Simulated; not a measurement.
# Si2Rh2La, a composed functional: a self-consistent calculation at fixed positions

Program: an electronic-structure code (development build), plane waves with its own PAW datasets. The cell is a known structure type with other elements put in, then strained and with its atoms displaced. It was generated, and needn't be a real material.

## Input

Lengths are in Å, energies in eV and positions fractional. Keys for the starting density, mixing and convergence are left out.

```yaml
crystal:
  lattice:
    - [0.074898, 3.824757, -0.097618]
    - [4.115306, 0.074898, -0.109345]
    - [2.231957, 2.072005, -5.293936]
  atoms:
    - { symbol: Si, position: [0.355738, 0.369904, 0.260161] }
    - { symbol: Si, position: [0.611366, 0.62695, 0.745789] }
    - { symbol: Rh, position: [0.733931, 0.239447, 0.510893] }
    - { symbol: Rh, position: [0.257633, 0.757936, 0.494177] }
    - { symbol: La, position: [0.027404, 0.006719, 0.981338] }
kpoints:
  mp_grid: { grid: [5, 5, 4], shift: [0.5, 0.0, 0.0] }
magnetization:
  spin_polarized: false
scf:
  occupations: { method: gaussian, width: 0.0564 }
  lower_state_search: "off"
hamiltonian:
  pseudopotentials: { kind: paw }
  xc:
    exchange: { pbe: { weight: 1.0, kappa: 1.122, mu: 0.1929 } }
    correlation: lyp
basis:
  ecutwfc: 420
```

## Result

- Free energy: -20260.2602 eV per cell, -4052.0520 eV per atom (its zero depends on the PAW datasets)
- Energy extrapolated to zero smearing: -20260.2590 eV per cell
- Valence electrons: 53
- k-points at the start of the run: 51
- Spin: not polarised

Electrons near each atom are the smooth valence density's integral over a sphere (radii in Å: Si 1.40, Rh 1.40, La 1.40). The spheres may overlap, only waves up to 11 Å⁻¹ are summed, and the values aren't ionic charges.

| Atom | Electrons |
|---|---|
| Si 1 | 4.04 |
| Si 2 | 4.08 |
| Rh 3 | 16.77 |
| Rh 4 | 16.75 |
| La 5 | 8.38 |

Long-wave Fourier components of the smooth valence density, as its integral over the cell times exp(-iG·r), in electrons:

| h k l | d, Å | Re | Im |
|---|---|---|---|
| 0 0 1 | 5.180 | -21.5 | 1.36 |
| 0 1 1 | 3.889 | 3.02 | 0.46 |
| 0 1 0 | 3.754 | 4.56 | -0.24 |
| 1 0 1 | 3.640 | 3.57 | -0.52 |
| 1 0 0 | 3.530 | 1.05 | -1.18 |
| 1 1 1 | 2.849 | -15.0 | -0.54 |
| 1 -1 0 | 2.749 | -14.8 | -0.62 |
| 0 1 2 | 2.713 | 3.62 | 0.62 |
| 1 0 2 | 2.625 | 4.76 | 0.25 |
| 0 0 2 | 2.590 | 20.0 | 0.16 |
| 0 1 -1 | 2.579 | 1.89 | -0.49 |
| 1 1 2 | 2.575 | 21.4 | 0.10 |
| 1 0 -1 | 2.503 | 5.77 | -0.59 |
| 1 -1 -1 | 2.428 | 19.7 | -0.03 |

This state isn't known to be the ground state.
